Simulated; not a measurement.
# O8Te4As2Li2, a composed functional: a self-consistent calculation at fixed positions

Program: an electronic-structure code (development build), plane waves with its own PAW datasets. The cell is disordered. It was generated, and needn't be a real material.

## Input

Lengths are in Å, energies in eV and positions fractional. Keys for the starting density, mixing and convergence are left out.

```yaml
crystal:
  lattice:
    - [7.207108, -1.081408, -0.384404]
    - [-0.520794, 5.721756, -0.218636]
    - [0.452495, -0.767724, 6.21212]
  atoms:
    - { symbol: O, position: [0.950798, 0.859186, 0.708567] }
    - { symbol: O, position: [0.546773, 0.174828, 0.27544] }
    - { symbol: Te, position: [0.281171, 0.82514, 0.335106] }
    - { symbol: Te, position: [0.89742, 0.096691, 0.064412] }
    - { symbol: O, position: [0.856016, 0.342922, 0.783023] }
    - { symbol: O, position: [0.10077, 0.615422, 0.620236] }
    - { symbol: As, position: [0.786106, 0.560952, 0.230958] }
    - { symbol: As, position: [0.276821, 0.317011, 0.214786] }
    - { symbol: Li, position: [0.613969, 0.668377, 0.878465] }
    - { symbol: Li, position: [0.169183, 0.228084, 0.634169] }
    - { symbol: O, position: [0.459775, 0.49437, 0.531733] }
    - { symbol: O, position: [0.560839, 0.284282, 0.99357] }
    - { symbol: O, position: [0.946862, 0.349822, 0.42347] }
    - { symbol: O, position: [0.033065, 0.604533, 0.972725] }
    - { symbol: Te, position: [0.664313, 0.979783, 0.548538] }
    - { symbol: Te, position: [0.30981, 0.919765, 0.879454] }
kpoints:
  mp_grid: { grid: [3, 3, 3], shift: [0.5, 0.0, 0.0] }
magnetization:
  spin_polarized: false
scf:
  occupations: { method: gaussian, width: 0.2708 }
  lower_state_search: "off"
hamiltonian:
  pseudopotentials: { kind: paw }
  xc: { exchange: r2scan, correlation: pbesol }
basis:
  ecutwfc: 500
```

## Result

- Free energy: -42699.0716 eV per cell, -2668.6920 eV per atom (its zero depends on the PAW datasets)
- Energy extrapolated to zero smearing: -42698.9099 eV per cell
- Valence electrons: 148
- k-points at the start of the run: 14
- Spin: not polarised

Electrons near each atom are the smooth valence density's integral over a sphere (radii in Å: O 0.95, Te 1.40, As 1.40, Li 1.40). The spheres may overlap, only waves up to 11 Å⁻¹ are summed, and the values aren't ionic charges.

| Atom | Electrons |
|---|---|
| O 1 | 5.39 |
| O 2 | 5.44 |
| Te 3 | 13.88 |
| Te 4 | 13.83 |
| O 5 | 5.34 |
| O 6 | 5.35 |
| As 7 | 13.42 |
| As 8 | 13.63 |
| Li 9 | 2.50 |
| Li 10 | 2.51 |
| O 11 | 5.42 |
| O 12 | 5.44 |
| O 13 | 5.40 |
| O 14 | 5.39 |
| Te 15 | 13.76 |
| Te 16 | 13.91 |

Long-wave Fourier components of the smooth valence density, as its integral over the cell times exp(-iG·r), in electrons:

| h k l | d, Å | Re | Im |
|---|---|---|---|
| 1 0 0 | 7.094 | 4.39 | -1.26 |
| 0 0 1 | 6.189 | 2.46 | -17.1 |
| 0 1 0 | 5.515 | 7.84 | -3.30 |
| 1 -1 0 | 4.946 | -19.3 | -5.80 |
| 1 0 -1 | 4.668 | 12.1 | -6.65 |
| 1 0 1 | 4.659 | 5.77 | 4.25 |
| 0 1 -1 | 4.494 | 15.9 | -22.4 |
| 1 -1 1 | 4.167 | -0.23 | -21.8 |
| 1 1 0 | 3.934 | 0.98 | -0.85 |
| 0 1 1 | 3.822 | -9.30 | 2.53 |
| 1 -1 -1 | 3.618 | 9.66 | -5.33 |
| 2 0 0 | 3.547 | -16.1 | 17.1 |
| 1 1 -1 | 3.510 | 10.5 | -13.8 |
| 2 -1 0 | 3.359 | -11.2 | 11.3 |

This state isn't known to be the ground state.
